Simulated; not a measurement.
# Ag4, a composed functional: a self-consistent calculation at fixed positions

Program: an electronic-structure code (development build), plane waves with its own PAW datasets. The cell is a known structure type with other elements put in, at an estimated volume. It was generated, and needn't be a real material.

## Input

Lengths are in Å, energies in eV and positions fractional. Keys for the starting density, mixing and convergence are left out.

```yaml
crystal:
  lattice:
    - [1.536773, 2.661766, 0.0]
    - [-1.536773, 2.661766, 0.0]
    - [0.0, 0.0, 9.953191]
  atoms:
    - { symbol: Ag, position: [0.0, 0.0, 0.0] }
    - { symbol: Ag, position: [0.0, 0.0, 0.5] }
    - { symbol: Ag, position: [0.33333, 0.33334, 0.75] }
    - { symbol: Ag, position: [0.66666, 0.66667, 0.25] }
kpoints:
  mp_grid: { grid: [7, 7, 2], shift: [0.0, 0.0, 0.5] }
magnetization:
  spin_polarized: false
scf:
  occupations: { method: fermi_dirac }
  lower_state_search: "off"
hamiltonian:
  pseudopotentials: { kind: paw }
  xc: { exchange: { rpw86: 0.16, rpbe: 0.84 }, correlation: pbe }
basis:
  ecutwfc: 420
```

## Result

- Free energy: -30418.5247 eV per cell, -7604.6312 eV per atom (its zero depends on the PAW datasets)
- Energy extrapolated to zero smearing: -30418.5131 eV per cell
- Valence electrons: 76
- k-points at the start of the run: 8
- Spin: not polarised

Electrons near each atom are the smooth valence density's integral over a sphere (radii in Å: Ag 1.40). The spheres may overlap, only waves up to 11 Å⁻¹ are summed, and the values aren't ionic charges.

| Atom | Electrons |
|---|---|
| Ag 1 | 17.92 |
| Ag 2 | 17.92 |
| Ag 3 | 17.92 |
| Ag 4 | 17.92 |

Long-wave Fourier components of the smooth valence density, as its integral over the cell times exp(-iG·r), in electrons:

| h k l | d, Å | Re | Im |
|---|---|---|---|
| 0 1 0 | 2.662 | 11.5 | 0.00 |
| 1 0 0 | 2.662 | 11.5 | 0.00 |
| 1 1 0 | 2.662 | 11.5 | 0.00 |
| 0 1 1 | 2.571 | 19.3 | 0.00 |
| 0 1 -1 | 2.571 | -19.3 | 0.00 |
| 1 0 1 | 2.571 | 19.3 | 0.00 |
| 1 0 -1 | 2.571 | -19.3 | 0.00 |
| 1 1 1 | 2.571 | -19.3 | 0.00 |
| 1 1 -1 | 2.571 | 19.3 | 0.00 |
| 0 0 4 | 2.488 | 43.1 | 0.00 |
| 0 1 2 | 2.347 | 30.5 | 0.00 |
| 0 1 -2 | 2.347 | 30.5 | 0.00 |
| 1 0 2 | 2.347 | 30.5 | 0.00 |
| 1 0 -2 | 2.347 | 30.5 | 0.00 |

This state isn't known to be the ground state.
